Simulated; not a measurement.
# I6Y2, PBE: a self-consistent calculation at fixed positions

Program: an electronic-structure code (development build), plane waves with its own PAW datasets. The cell is disordered. It was generated, and needn't be a real material.

## Input

Lengths are in Å, energies in eV and positions fractional. Keys for the starting density, mixing and convergence are left out.

```yaml
crystal:
  lattice:
    - [6.415572, -0.075391, 0.763045]
    - [0.41866, 6.719765, -0.444236]
    - [-0.58729, 0.099214, 8.068909]
  atoms:
    - { symbol: I, position: [0.151536, 0.813197, 0.44655] }
    - { symbol: I, position: [0.154431, 0.086839, 0.108021] }
    - { symbol: I, position: [0.621866, 0.928533, 0.53858] }
    - { symbol: I, position: [0.776345, 0.647097, 0.205573] }
    - { symbol: I, position: [0.927108, 0.742283, 0.820043] }
    - { symbol: I, position: [0.281321, 0.602521, 0.077487] }
    - { symbol: "Y", position: [0.993003, 0.323758, 0.516646] }
    - { symbol: "Y", position: [0.658743, 0.218824, 0.931368] }
kpoints:
  mp_grid: { grid: [3, 3, 3], shift: [0.0, 0.0, 0.0] }
magnetization:
  spin_polarized: false
scf:
  occupations: { method: fermi_dirac }
  lower_state_search: "off"
hamiltonian:
  pseudopotentials: { kind: paw }
  xc: pbe
basis:
  ecutwfc: 420
```

## Result

- Free energy: -52774.8758 eV per cell, -6596.8595 eV per atom (its zero depends on the PAW datasets)
- Energy extrapolated to zero smearing: -52774.7504 eV per cell
- Valence electrons: 124
- k-points at the start of the run: 14
- Spin: not polarised

Electrons near each atom are the smooth valence density's integral over a sphere (radii in Å: I 1.40, Y 1.40). The spheres may overlap, only waves up to 11 Å⁻¹ are summed, and the values aren't ionic charges.

| Atom | Electrons |
|---|---|
| I 1 | 15.07 |
| I 2 | 15.05 |
| I 3 | 15.02 |
| I 4 | 15.03 |
| I 5 | 15.05 |
| I 6 | 15.04 |
| Y 7 | 8.55 |
| Y 8 | 8.54 |

Long-wave Fourier components of the smooth valence density, as the integral over the cell of the density times exp(-iG·r), in electrons:

| h k l | d, Å | Re | Im |
|---|---|---|---|
| 0 0 1 | 8.068 | 6.28 | -14.5 |
| 0 1 0 | 6.729 | 8.18 | 32.3 |
| 1 0 0 | 6.448 | 23.3 | 0.28 |
| 0 1 -1 | 5.327 | -20.2 | -14.3 |
| 1 0 1 | 5.160 | -14.9 | -8.37 |
| 0 1 1 | 5.022 | -11.6 | -0.49 |
| 1 0 -1 | 4.923 | 15.0 | -7.19 |
| 1 1 0 | 4.764 | -4.89 | 6.48 |
| 1 -1 0 | 4.554 | -1.27 | -10.4 |
| 1 1 -1 | 4.115 | 31.2 | 9.29 |
| 1 -1 1 | 4.099 | 14.7 | -21.4 |
| 1 1 1 | 4.090 | -10.5 | 0.03 |
| 0 0 2 | 4.034 | 22.7 | -13.9 |
| 1 -1 -1 | 3.845 | 18.6 | -0.27 |

This state isn't known to be the ground state.
